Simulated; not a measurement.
# Rb2KF6V, PBE +U: a self-consistent calculation at fixed positions

Program: an electronic-structure code (development build), plane waves with its own PAW datasets. The cell is strained, with displaced atoms. It was generated, and needn't be a real material.

## Input

Lengths are in Å, energies in eV and positions fractional. Keys for the starting density, mixing and convergence are left out.

```yaml
crystal:
  lattice:
    - [0.006831, 4.53713, 4.523787]
    - [4.574737, -0.001612, 4.53223]
    - [4.554391, 4.525227, 0.018734]
  atoms:
    - { symbol: Rb, position: [0.246069, 0.228753, 0.260744] }
    - { symbol: Rb, position: [0.756419, 0.714915, 0.776043] }
    - { symbol: K, position: [0.497334, 0.512237, 0.49306] }
    - { symbol: F, position: [0.780426, 0.209544, 0.220593] }
    - { symbol: F, position: [0.220133, 0.781016, 0.20518] }
    - { symbol: F, position: [0.230522, 0.764538, 0.804008] }
    - { symbol: F, position: [0.770947, 0.210707, 0.785302] }
    - { symbol: F, position: [0.229732, 0.2427, 0.776582] }
    - { symbol: F, position: [0.778344, 0.790819, 0.201441] }
    - { symbol: V, position: [0.003215, 0.98776, 0.026916] }
kpoints:
  mp_grid: { grid: [4, 4, 4], shift: [0.5, 0.0, 0.5] }
magnetization:
  spin_polarized: true
scf:
  occupations: { method: fermi_dirac }
hamiltonian:
  pseudopotentials: { kind: paw }
  xc: pbe
  hubbard:
    projectors: all-electron-ortho-atomic
    sites: [{ species: V, l: d, u_eff: 5.12 }]
total_charge: 1
basis:
  ecutwfc: 420
```

## Result

- Free energy: -15847.4104 eV per cell, -1584.7410 eV per atom (its zero depends on the PAW datasets)
- Energy extrapolated to zero smearing: -15847.4104 eV per cell
- Valence electrons: 81
- k-points at the start of the run: 32
- Spin: collinear
- Total spin moment of the cell: about 1.0 μB

Electrons near each atom are the smooth valence density's integral over a sphere (radii in Å: Rb 1.40, K 1.40, F 0.96, V 1.40). The spheres may overlap, only waves up to 11 Å⁻¹ are summed, and the values aren't ionic charges. The spin moments are the program's own, from other spheres that don't overlap.

| Atom | Electrons | Spin moment, μB |
|---|---|---|
| Rb 1 | 7.42 | 0.00 |
| Rb 2 | 7.42 | 0.00 |
| K 3 | 7.88 | 0.00 |
| F 4 | 6.68 | -0.01 |
| F 5 | 6.71 | -0.02 |
| F 6 | 6.66 | -0.01 |
| F 7 | 6.64 | -0.02 |
| F 8 | 6.64 | -0.01 |
| F 9 | 6.68 | -0.01 |
| V 10 | 12.52 | 0.81 |

Eigenvalues of the Hubbard occupation matrices (spin up; spin down):

- V 10 3d: 0.16 0.16 0.29 0.32 0.99; 0.09 0.13 0.13 0.25 0.27

Long-wave Fourier components of the smooth valence density, as its integral over the cell times exp(-iG·r), in electrons:

| h k l | d, Å | Re | Im |
|---|---|---|---|
| 0 1 0 | 5.251 | 9.88 | 1.17 |
| 1 1 1 | 5.248 | 9.76 | -0.93 |
| 1 0 0 | 5.238 | 9.91 | -0.39 |
| 0 0 1 | 5.219 | 13.6 | -1.86 |
| 0 1 1 | 4.561 | 18.3 | -1.68 |
| 1 0 1 | 4.532 | 18.0 | -1.49 |
| 1 1 0 | 4.519 | 17.8 | 0.99 |
| 1 2 1 | 3.220 | 12.6 | 3.88 |
| 1 -1 0 | 3.220 | 12.7 | 0.17 |
| 1 1 2 | 3.210 | 13.7 | -2.74 |
| 2 1 1 | 3.204 | 12.2 | -1.64 |
| 1 0 -1 | 3.200 | 13.0 | 2.58 |
| 0 1 -1 | 3.196 | 12.6 | 7.62 |
| 0 2 1 | 2.753 | -0.15 | -0.01 |

This state isn't known to be the ground state.
